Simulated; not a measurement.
# HfNi2Sn, r2SCAN: a self-consistent calculation at fixed positions

Program: an electronic-structure code (development build), plane waves with its own PAW datasets. The cell is strained, with displaced atoms. It was generated, and needn't be a real material.

## Input

Lengths are in Å, energies in eV and positions fractional. Keys for the starting density, mixing and convergence are left out.

```yaml
crystal:
  lattice:
    - [-0.08103, 3.183626, 3.085995]
    - [3.109979, 0.018576, 2.986389]
    - [3.119539, 3.09358, 0.009016]
  atoms:
    - { symbol: Hf, position: [0.493647, 0.467642, 0.507338] }
    - { symbol: Ni, position: [0.229052, 0.260285, 0.254328] }
    - { symbol: Ni, position: [0.741365, 0.73455, 0.748125] }
    - { symbol: Sn, position: [0.999785, 0.998898, 0.014125] }
kpoints:
  mp_grid: { grid: [5, 5, 5], shift: [0.0, 0.0, 0.5] }
magnetization:
  spin_polarized: false
scf:
  occupations: { method: fermi_dirac }
  lower_state_search: "off"
hamiltonian:
  pseudopotentials: { kind: paw }
  xc: r2scan
basis:
  ecutwfc: 500
```

## Result

- Free energy: -33464.0307 eV per cell, -8366.0077 eV per atom (its zero depends on the PAW datasets)
- Energy extrapolated to zero smearing: -33464.0007 eV per cell
- Valence electrons: 76
- k-points at the start of the run: 63
- Spin: not polarised

Electrons near each atom are the smooth valence density's integral over a sphere (radii in Å: Hf 1.40, Ni 1.38, Sn 1.40). The spheres may overlap, only waves up to 11 Å⁻¹ are summed, and the values aren't ionic charges.

| Atom | Electrons |
|---|---|
| Hf 1 | 24.11 |
| Ni 2 | 17.93 |
| Ni 3 | 17.93 |
| Sn 4 | 12.56 |

Long-wave Fourier components of the smooth valence density, as the integral over the cell of the density times exp(-iG·r), in electrons:

| h k l | d, Å | Re | Im |
|---|---|---|---|
| 1 0 0 | 3.689 | -8.86 | -0.66 |
| 1 1 1 | 3.564 | -7.75 | -4.35 |
| 0 0 1 | 3.549 | -10.5 | 0.07 |
| 0 1 0 | 3.532 | -11.8 | -3.86 |
| 0 1 1 | 3.154 | -1.66 | 1.90 |
| 1 0 1 | 3.127 | -1.52 | -3.25 |
| 1 1 0 | 3.029 | -2.13 | 1.30 |
| 1 -1 0 | 2.245 | 42.3 | -0.50 |
| 1 0 -1 | 2.217 | 42.0 | 3.98 |
| 2 1 1 | 2.215 | 41.4 | 7.10 |
| 1 1 2 | 2.197 | 41.5 | 3.14 |
| 1 2 1 | 2.154 | 39.7 | 7.28 |
| 0 1 -1 | 2.139 | 40.4 | 4.28 |
| 1 -1 -1 | 1.927 | -9.40 | 1.53 |

This state isn't known to be the ground state. Spin polarisation was switched off, and a magnetic state may lie much lower.
